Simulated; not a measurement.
# Be8B2, r2SCAN: a self-consistent calculation at fixed positions

Program: an electronic-structure code (development build), plane waves with its own PAW datasets. The cell is strained, with displaced atoms. It was generated, and needn't be a real material.

## Input

Lengths are in Å, energies in eV and positions fractional. Keys for the starting density, mixing and convergence are left out.

```yaml
crystal:
  lattice:
    - [3.455874, -0.00665, 0.002451]
    - [-0.00665, 3.416139, -0.009251]
    - [0.005129, -0.01936, 7.203486]
  atoms:
    - { symbol: Be, position: [0.008844, 0.994266, 0.009344] }
    - { symbol: Be, position: [0.493991, 0.508549, 0.98743] }
    - { symbol: Be, position: [0.020314, 0.499759, 0.50081] }
    - { symbol: Be, position: [0.503604, 0.958056, 0.525217] }
    - { symbol: B, position: [0.022416, 0.527349, 0.167004] }
    - { symbol: B, position: [0.480122, 0.955963, 0.835388] }
    - { symbol: Be, position: [0.017764, 0.011191, 0.306872] }
    - { symbol: Be, position: [0.518667, 0.478659, 0.300686] }
    - { symbol: Be, position: [0.528954, 0.510294, 0.714606] }
    - { symbol: Be, position: [0.972501, 0.99558, 0.692036] }
kpoints:
  mp_grid: { grid: [5, 5, 3], shift: [0.0, 0.0, 0.5] }
magnetization:
  spin_polarized: false
scf:
  occupations: { method: fermi_dirac, width: 0.0565 }
  lower_state_search: "off"
hamiltonian:
  pseudopotentials: { kind: paw }
  xc: r2scan
basis:
  ecutwfc: 500
```

## Result

- Free energy: -1059.0628 eV per cell, -105.9063 eV per atom (its zero depends on the PAW datasets)
- Energy extrapolated to zero smearing: -1059.0599 eV per cell
- Valence electrons: 22
- k-points at the start of the run: 38
- Spin: not polarised

Electrons near each atom are the smooth valence density's integral over a sphere (radii in Å: Be 1.31, B 1.15). The spheres may overlap, only waves up to 11 Å⁻¹ are summed, and the values aren't ionic charges.

| Atom | Electrons |
|---|---|
| Be 1 | 2.23 |
| Be 2 | 2.35 |
| Be 3 | 2.25 |
| Be 4 | 2.33 |
| B 5 | 3.04 |
| B 6 | 3.13 |
| Be 7 | 2.37 |
| Be 8 | 2.28 |
| Be 9 | 2.61 |
| Be 10 | 2.43 |

Long-wave Fourier components of the smooth valence density, as its integral over the cell times exp(-iG·r), in electrons:

| h k l | d, Å | Re | Im |
|---|---|---|---|
| 0 0 1 | 7.203 | 0.66 | 0.33 |
| 0 0 2 | 3.602 | -1.21 | -0.12 |
| 1 0 0 | 3.456 | -0.04 | -0.34 |
| 0 1 0 | 3.416 | -0.06 | 1.05 |
| 1 0 1 | 3.118 | -0.43 | -3.18 |
| 1 0 -1 | 3.114 | 0.11 | 2.58 |
| 0 1 -1 | 3.093 | 0.27 | -2.23 |
| 0 1 1 | 3.080 | -0.49 | 2.76 |
| 1 0 2 | 2.495 | 0.14 | -1.96 |
| 1 0 -2 | 2.492 | -0.03 | 1.84 |
| 0 1 -2 | 2.485 | 0.09 | -1.60 |
| 0 1 2 | 2.472 | 0.07 | 1.37 |
| 1 -1 0 | 2.434 | -0.74 | 0.22 |
| 1 1 0 | 2.425 | -0.63 | -0.23 |

This state isn't known to be the ground state.
